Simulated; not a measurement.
# Y3Ga3Mg3, r2SCAN: a self-consistent calculation at fixed positions

Program: an electronic-structure code (development build), plane waves with its own PAW datasets. The cell is a crystal's, with a point defect. It was generated, and needn't be a real material.

## Input

Lengths are in Å, energies in eV and positions fractional. Keys for the starting density, mixing and convergence are left out.

```yaml
crystal:
  lattice:
    - [3.739564, 6.46907, 0.011108]
    - [-3.610369, 6.39448, 0.059464]
    - [-0.029407, 0.024778, 4.498732]
  atoms:
    - { symbol: "Y", position: [0.567107, 0.452952, 0.48356] }
    - { symbol: "Y", position: [0.417795, 0.025588, 0.459227] }
    - { symbol: Ga, position: [0.014145, 0.575232, 0.470211] }
    - { symbol: Ga, position: [0.309638, 0.313912, 0.978716] }
    - { symbol: Ga, position: [0.639439, 0.672213, 0.965848] }
    - { symbol: "Y", position: [0.018909, 0.942438, 0.531833] }
    - { symbol: Mg, position: [0.251872, 0.733787, 0.963245] }
    - { symbol: Mg, position: [0.749715, 0.987984, 0.957204] }
    - { symbol: Mg, position: [0.007383, 0.256945, 0.989259] }
kpoints:
  mp_grid: { grid: [3, 3, 4], shift: [0.5, 0.0, 0.5] }
magnetization:
  spin_polarized: false
scf:
  occupations: { method: fermi_dirac, width: 0.0727 }
  lower_state_search: "off"
hamiltonian:
  pseudopotentials: { kind: paw }
  xc: r2scan
basis:
  ecutwfc: 500
```

## Result

- Free energy: -28728.4943 eV per cell, -3192.0549 eV per atom (its zero depends on the PAW datasets)
- Energy extrapolated to zero smearing: -28728.4379 eV per cell
- Valence electrons: 102
- k-points at the start of the run: 18
- Spin: not polarised

Electrons near each atom are the smooth valence density's integral over a sphere (radii in Å: Y 1.40, Ga 1.40, Mg 1.40). The spheres may overlap, only waves up to 11 Å⁻¹ are summed, and the values aren't ionic charges.

| Atom | Electrons |
|---|---|
| Y 1 | 8.78 |
| Y 2 | 8.84 |
| Ga 3 | 11.78 |
| Ga 4 | 12.04 |
| Ga 5 | 12.00 |
| Y 6 | 9.09 |
| Mg 7 | 9.14 |
| Mg 8 | 8.99 |
| Mg 9 | 8.99 |

Long-wave Fourier components of the smooth valence density, as the integral over the cell of the density times exp(-iG·r), in electrons:

| h k l | d, Å | Re | Im |
|---|---|---|---|
| 1 0 0 | 6.437 | 1.64 | -5.24 |
| 1 1 0 | 6.431 | -6.15 | 2.37 |
| 0 1 0 | 6.325 | -4.25 | 4.78 |
| 0 0 1 | 4.498 | 13.0 | 5.26 |
| 2 1 0 | 3.736 | 7.77 | 6.49 |
| 1 1 1 | 3.705 | -3.46 | -2.09 |
| 1 0 -1 | 3.698 | -6.03 | -0.13 |
| 0 1 1 | 3.696 | -1.39 | -1.95 |
| 1 0 1 | 3.677 | -8.47 | -0.08 |
| 1 -1 0 | 3.674 | 9.05 | 3.72 |
| 1 2 0 | 3.671 | 6.94 | 14.0 |
| 1 1 -1 | 3.667 | -2.23 | -9.09 |
| 0 1 -1 | 3.637 | 2.85 | -6.31 |
| 2 0 0 | 3.218 | 5.49 | -5.75 |

This state isn't known to be the ground state.
